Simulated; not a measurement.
# Eu2Co4P4, PBE +U: a self-consistent calculation at fixed positions

Program: an electronic-structure code (development build), plane waves with its own PAW datasets. The cell is a known structure type with other elements put in, then strained and with its atoms displaced. It was generated, and needn't be a real material.

## Input

Lengths are in Å, energies in eV and positions fractional. Keys for the starting density, mixing and convergence are left out.

```yaml
crystal:
  lattice:
    - [3.838352, 0.04929, 0.120207]
    - [-1.87649, 3.333371, -0.035761]
    - [0.518023, 0.121129, 16.208437]
  atoms:
    - { symbol: Eu, position: [0.959976, 0.976332, 0.004144], spin: 7.0 }
    - { symbol: Eu, position: [0.045419, 0.027499, 0.505444], spin: 7.0 }
    - { symbol: Co, position: [0.641861, 0.359951, 0.175243], spin: 3.0 }
    - { symbol: Co, position: [0.345806, 0.685504, 0.682438], spin: 3.0 }
    - { symbol: Co, position: [0.678781, 0.338893, 0.334934], spin: 3.0 }
    - { symbol: Co, position: [0.300548, 0.676335, 0.825042], spin: 3.0 }
    - { symbol: P, position: [0.38061, 0.706906, 0.109911] }
    - { symbol: P, position: [0.60095, 0.294546, 0.609823] }
    - { symbol: P, position: [0.357882, 0.693604, 0.396941] }
    - { symbol: P, position: [0.693933, 0.337813, 0.89677] }
kpoints:
  mp_grid: { grid: [5, 5, 2], shift: [0.0, 0.5, 0.5] }
magnetization:
  spin_polarized: true
scf:
  occupations: { method: fermi_dirac }
hamiltonian:
  pseudopotentials: { kind: paw }
  xc: pbe
  hubbard:
    sites:
      - { species: Co, l: d, u_eff: 4.17 }
      - { species: Eu, l: f, u_eff: 3.51 }
    projectors: all-electron-ortho-atomic
basis:
  ecutwfc: 420
```

## Result

- Free energy: -41051.7686 eV per cell, -4105.1769 eV per atom (its zero depends on the PAW datasets)
- Energy extrapolated to zero smearing: -41051.6477 eV per cell
- Valence electrons: 122
- k-points at the start of the run: 25
- Spin: collinear
- Total spin moment of the cell: about 19.9 μB

Electrons near each atom are the smooth valence density's integral over a sphere (radii in Å: Eu 1.40, Co 1.39, P 1.39). The spheres may overlap, only waves up to 11 Å⁻¹ are summed, and the values aren't ionic charges. The spin moments are the program's own, from other spheres that don't overlap.

| Atom | Electrons | Spin moment, μB |
|---|---|---|
| Eu 1 | 14.99 | 6.49 |
| Eu 2 | 15.00 | 6.51 |
| Co 3 | 16.30 | 1.69 |
| Co 4 | 16.33 | 1.73 |
| Co 5 | 16.32 | 1.70 |
| Co 6 | 16.30 | 1.87 |
| P 7 | 4.63 | -0.22 |
| P 8 | 4.58 | -0.22 |
| P 9 | 4.58 | -0.22 |
| P 10 | 4.55 | -0.08 |

Long-wave Fourier components of the smooth valence density, as its integral over the cell times exp(-iG·r), in electrons:

| h k l | d, Å | Re | Im |
|---|---|---|---|
| 0 0 1 | 16.183 | -0.23 | 0.97 |
| 0 0 2 | 8.092 | -2.68 | 0.01 |
| 0 0 3 | 5.394 | -0.26 | -4.58 |
| 0 0 4 | 4.046 | -4.62 | 0.10 |
| 1 0 0 | 3.364 | -10.8 | -1.46 |
| 0 1 0 | 3.357 | -8.68 | 2.53 |
| 1 0 1 | 3.335 | 37.6 | 6.16 |
| 0 1 1 | 3.296 | -35.9 | 8.33 |
| 1 -1 0 | 3.293 | -9.30 | -3.70 |
| 0 1 -1 | 3.278 | 33.8 | 1.59 |
| 1 -1 1 | 3.257 | -33.8 | -4.29 |
| 1 0 -1 | 3.254 | -35.2 | 1.59 |
| 0 0 5 | 3.237 | 1.53 | 5.18 |
| 1 -1 -1 | 3.197 | 35.0 | 8.01 |

This state isn't known to be the ground state.
